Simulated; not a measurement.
# S4Nb2Sn2, r2SCAN: a self-consistent calculation at fixed positions

Program: an electronic-structure code (development build), plane waves with its own PAW datasets. The cell is strained, with displaced atoms. It was generated, and needn't be a real material.

## Input

Lengths are in Å, energies in eV and positions fractional. Keys for the starting density, mixing and convergence are left out.

```yaml
crystal:
  lattice:
    - [3.306134, 0.001049, 0.006712]
    - [-1.652159, 2.880256, -0.008106]
    - [0.035072, -0.028664, 17.540836]
  atoms:
    - { symbol: S, position: [0.954055, 0.994003, 0.168963] }
    - { symbol: S, position: [0.004172, 0.993033, 0.658234] }
    - { symbol: S, position: [0.003341, 0.984864, 0.336605] }
    - { symbol: S, position: [0.930865, 0.005289, 0.847235] }
    - { symbol: Nb, position: [0.380518, 0.6683, 0.244765] }
    - { symbol: Nb, position: [0.674163, 0.321207, 0.748548] }
    - { symbol: Sn, position: [0.991057, 0.014577, 0.999807] }
    - { symbol: Sn, position: [0.94365, 0.953145, 0.49083] }
kpoints:
  mp_grid: { grid: [6, 6, 1], shift: [0.0, 0.5, 0.0] }
magnetization:
  spin_polarized: false
scf:
  occupations: { method: fermi_dirac }
  lower_state_search: "off"
hamiltonian:
  pseudopotentials: { kind: paw }
  xc: r2scan
basis:
  ecutwfc: 500
```

## Result

- Free energy: -24834.0788 eV per cell, -3104.2598 eV per atom (its zero depends on the PAW datasets)
- Energy extrapolated to zero smearing: -24834.0359 eV per cell
- Valence electrons: 78
- k-points at the start of the run: 18
- Spin: not polarised

Electrons near each atom are the smooth valence density's integral over a sphere (radii in Å: S 1.32, Nb 1.40, Sn 1.40). The spheres may overlap, only waves up to 11 Å⁻¹ are summed, and the values aren't ionic charges.

| Atom | Electrons |
|---|---|
| S 1 | 5.84 |
| S 2 | 5.49 |
| S 3 | 5.52 |
| S 4 | 5.45 |
| Nb 5 | 11.82 |
| Nb 6 | 11.38 |
| Sn 7 | 12.08 |
| Sn 8 | 12.07 |

Long-wave Fourier components of the smooth valence density, as the integral over the cell of the density times exp(-iG·r), in electrons:

| h k l | d, Å | Re | Im |
|---|---|---|---|
| 0 0 1 | 17.541 | 0.31 | -1.18 |
| 0 0 2 | 8.770 | -7.48 | 0.84 |
| 0 0 3 | 5.847 | -0.47 | -0.07 |
| 0 0 4 | 4.385 | 29.1 | 4.66 |
| 0 0 5 | 3.508 | 1.24 | -3.29 |
| 0 0 6 | 2.923 | 12.3 | 0.03 |
| 0 1 0 | 2.881 | 19.0 | 1.77 |
| 1 0 0 | 2.868 | 16.7 | 6.03 |
| 1 -1 0 | 2.867 | 19.3 | 4.06 |
| 0 1 -1 | 2.844 | -11.4 | -2.64 |
| 0 1 1 | 2.841 | 11.9 | -3.10 |
| 1 0 1 | 2.832 | -9.76 | -0.42 |
| 1 -1 1 | 2.832 | 10.5 | -1.01 |
| 1 0 -1 | 2.830 | 10.1 | -2.49 |

This state isn't known to be the ground state.
